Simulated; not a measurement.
# Rb2U2Ag2Se6, PBE: a self-consistent calculation at fixed positions

Program: an electronic-structure code (development build), plane waves with its own PAW datasets. The cell matches entry 4305441 of the Crystallography Open Database, at 1.044 times its volume per atom.

## Input

Lengths are in Å, energies in eV and positions fractional. Keys for the starting density, mixing and convergence are left out.

```yaml
crystal:
  lattice:
    - [4.26673, 0.0, 0.0]
    - [2.133365, -7.567105, 0.0]
    - [0.0, 0.0, -10.970142]
  atoms:
    - { symbol: Rb, position: [0.74604, 0.50792, 0.75] }
    - { symbol: Rb, position: [0.25396, 0.49208, 0.25] }
    - { symbol: U, position: [0.0, 0.0, 0.0] }
    - { symbol: U, position: [0.0, 0.0, 0.5] }
    - { symbol: Ag, position: [0.45827, 0.08346, 0.75] }
    - { symbol: Ag, position: [0.54173, 0.91654, 0.25] }
    - { symbol: Se, position: [0.06557, 0.86886, 0.75] }
    - { symbol: Se, position: [0.93443, 0.13114, 0.25] }
    - { symbol: Se, position: [0.37264, 0.25472, 0.95863] }
    - { symbol: Se, position: [0.62736, 0.74528, 0.45863] }
    - { symbol: Se, position: [0.62736, 0.74528, 0.04137] }
    - { symbol: Se, position: [0.37264, 0.25472, 0.54137] }
kpoints:
  mp_grid: { grid: [5, 3, 2], shift: [0.5, 0.5, 0.5] }
magnetization:
  spin_polarized: false
scf:
  occupations: { method: fermi_dirac }
  lower_state_search: "off"
hamiltonian:
  pseudopotentials: { kind: paw }
  xc: pbe
basis:
  ecutwfc: 420
```

## Result

- Free energy: -82722.9684 eV per cell, -6893.5807 eV per atom (its zero depends on the PAW datasets)
- Energy extrapolated to zero smearing: -82722.5236 eV per cell
- Valence electrons: 180
- k-points at the start of the run: 8
- Spin: not polarised

Electrons near each atom are the smooth valence density's integral over a sphere (radii in Å: Rb 1.40, U 1.40, Ag 1.40, Se 1.40). The spheres may overlap, only waves up to 11 Å⁻¹ are summed, and the values aren't ionic charges.

| Atom | Electrons |
|---|---|
| Rb 1 | 7.44 |
| Rb 2 | 7.44 |
| U 3 | 10.78 |
| U 4 | 10.78 |
| Ag 5 | 18.11 |
| Ag 6 | 18.11 |
| Se 7 | 15.09 |
| Se 8 | 15.09 |
| Se 9 | 15.05 |
| Se 10 | 15.05 |
| Se 11 | 15.05 |
| Se 12 | 15.05 |

Long-wave Fourier components of the smooth valence density, as the integral over the cell of the density times exp(-iG·r), in electrons:

| h k l | d, Å | Re | Im |
|---|---|---|---|
| 0 1 0 | 7.567 | 57.3 | 0.00 |
| 0 1 1 | 6.229 | 10.0 | 0.00 |
| 0 1 -1 | 6.229 | -10.0 | 0.00 |
| 0 0 2 | 5.485 | -5.54 | 0.00 |
| 0 1 2 | 4.441 | -16.8 | 0.00 |
| 0 1 -2 | 4.441 | -16.8 | 0.00 |
| 1 0 0 | 4.107 | -25.5 | 0.00 |
| 1 1 0 | 4.107 | -25.5 | 0.00 |
| 1 0 1 | 3.846 | 16.0 | 0.00 |
| 1 0 -1 | 3.846 | -16.0 | 0.00 |
| 1 1 1 | 3.846 | -16.0 | 0.00 |
| 1 1 -1 | 3.846 | 16.0 | 0.00 |
| 0 2 0 | 3.784 | -11.6 | 0.00 |
| 0 2 1 | 3.577 | 0.55 | 0.00 |

This state isn't known to be the ground state.
